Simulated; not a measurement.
# Mo2S6Ag2, r2SCAN: a self-consistent calculation at fixed positions

Program: an electronic-structure code (development build), plane waves with its own PAW datasets. The cell is a known structure type with other elements put in, at an estimated volume. It was generated, and needn't be a real material.

## Input

Lengths are in Å, energies in eV and positions fractional. Keys for the starting density, mixing and convergence are left out.

```yaml
crystal:
  lattice:
    - [3.321409, 0.0, 0.0]
    - [1.660705, -6.917741, 0.0]
    - [0.0, 0.0, -7.624433]
  atoms:
    - { symbol: Mo, position: [0.2621, 0.4758, 0.75] }
    - { symbol: Mo, position: [0.7379, 0.5242, 0.25] }
    - { symbol: S, position: [0.893, 0.214, 0.75] }
    - { symbol: S, position: [0.107, 0.786, 0.25] }
    - { symbol: Ag, position: [0.0, 0.0, 0.5] }
    - { symbol: Ag, position: [0.0, 0.0, 0.0] }
    - { symbol: S, position: [0.672, 0.656, 0.575] }
    - { symbol: S, position: [0.328, 0.344, 0.075] }
    - { symbol: S, position: [0.328, 0.344, 0.425] }
    - { symbol: S, position: [0.672, 0.656, 0.925] }
kpoints:
  mp_grid: { grid: [6, 3, 3], shift: [0.0, 0.5, 0.0] }
magnetization:
  spin_polarized: false
scf:
  occupations: { method: gaussian, width: 0.0292 }
  lower_state_search: "off"
hamiltonian:
  pseudopotentials: { kind: paw }
  xc: r2scan
basis:
  ecutwfc: 500
```

## Result

- Free energy: -30581.7798 eV per cell, -3058.1780 eV per atom (its zero depends on the PAW datasets)
- Energy extrapolated to zero smearing: -30581.7788 eV per cell
- Valence electrons: 102
- k-points at the start of the run: 20
- Spin: not polarised

Electrons near each atom are the smooth valence density's integral over a sphere (radii in Å: Mo 1.40, S 1.32, Ag 1.40). The spheres may overlap, only waves up to 11 Å⁻¹ are summed, and the values aren't ionic charges.

| Atom | Electrons |
|---|---|
| Mo 1 | 12.74 |
| Mo 2 | 12.74 |
| S 3 | 5.55 |
| S 4 | 5.55 |
| Ag 5 | 18.07 |
| Ag 6 | 18.07 |
| S 7 | 5.42 |
| S 8 | 5.42 |
| S 9 | 5.42 |
| S 10 | 5.42 |

Long-wave Fourier components of the smooth valence density, as its integral over the cell times exp(-iG·r), in electrons:

| h k l | d, Å | Re | Im |
|---|---|---|---|
| 0 1 0 | 6.918 | 1.51 | 0.00 |
| 0 1 1 | 5.123 | 5.36 | 0.00 |
| 0 1 -1 | 5.123 | -5.36 | 0.00 |
| 0 0 2 | 3.812 | 11.6 | 0.00 |
| 0 2 0 | 3.459 | 33.6 | 0.00 |
| 0 1 2 | 3.339 | 38.5 | 0.00 |
| 0 1 -2 | 3.339 | 38.5 | 0.00 |
| 1 1 0 | 3.230 | 24.4 | 0.00 |
| 1 0 0 | 3.230 | 24.4 | 0.00 |
| 0 2 1 | 3.150 | 2.35 | 0.00 |
| 0 2 -1 | 3.150 | -2.35 | 0.00 |
| 1 1 1 | 2.974 | -7.85 | 0.00 |
| 1 1 -1 | 2.974 | 7.85 | 0.00 |
| 1 0 1 | 2.974 | 7.85 | 0.00 |

This state isn't known to be the ground state.
